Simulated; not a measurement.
# Au, ωPBEh: a self-consistent calculation at fixed positions

Program: an electronic-structure code (development build), plane waves with its own PAW datasets. The cell is a known structure type with other elements put in, at an estimated volume. It was generated, and needn't be a real material.

## Input

Lengths are in Å, energies in eV and positions fractional. Keys for the starting density, mixing and convergence are left out.

```yaml
crystal:
  lattice:
    - [0.0, 2.073963, 2.073963]
    - [2.073963, 0.0, 2.073963]
    - [2.073963, 2.073963, 0.0]
  atoms:
    - { symbol: Au, position: [0.0, 0.0, 0.0] }
kpoints:
  mp_grid: { grid: [5, 5, 5], shift: [0, 0, 0] }
magnetization:
  spin_polarized: false
scf:
  occupations: { method: methfessel_paxton, width: 0.0208 }
hamiltonian:
  pseudopotentials: { kind: paw }
  xc: wpbeh
basis:
  ecutwfc: 420
```

## Result

The hybrid ran on the mesh above. Its free energy and density were then corrected to a 7×7×7 mesh, by adding the change that a PBE run showed between the two meshes.

- Free energy: -13140.8422 eV per cell, -13140.8422 eV per atom (its zero depends on the PAW datasets)
- Valence electrons: 19
- k-points at the start of the run: 10
- Spin: not polarised

Electrons near each atom are the smooth valence density's integral over a sphere (radii in Å: Au 1.40). The spheres may overlap, only waves up to 11 Å⁻¹ are summed, and the values aren't ionic charges.

| Atom | Electrons |
|---|---|
| Au 1 | 17.83 |

Long-wave Fourier components of the smooth valence density, as its integral over the cell times exp(-iG·r), in electrons:

| h k l | d, Å | Re | Im |
|---|---|---|---|
| 0 0 1 | 2.395 | 9.23 | 0.00 |
| 0 1 0 | 2.395 | 9.23 | 0.00 |
| 1 0 0 | 2.395 | 9.23 | 0.00 |
| 1 1 1 | 2.395 | 9.23 | 0.00 |
| 0 1 1 | 2.074 | 7.52 | 0.00 |
| 1 0 1 | 2.074 | 7.52 | 0.00 |
| 1 1 0 | 2.074 | 7.52 | 0.00 |
| 0 1 -1 | 1.466 | 3.56 | 0.00 |
| 1 0 -1 | 1.466 | 3.56 | 0.00 |
| 1 1 2 | 1.466 | 3.56 | 0.00 |
| 1 2 1 | 1.466 | 3.56 | 0.00 |
| 1 -1 0 | 1.466 | 3.56 | 0.00 |
| 2 1 1 | 1.466 | 3.56 | 0.00 |
| 0 1 2 | 1.251 | 2.03 | 0.00 |

This state isn't known to be the ground state.
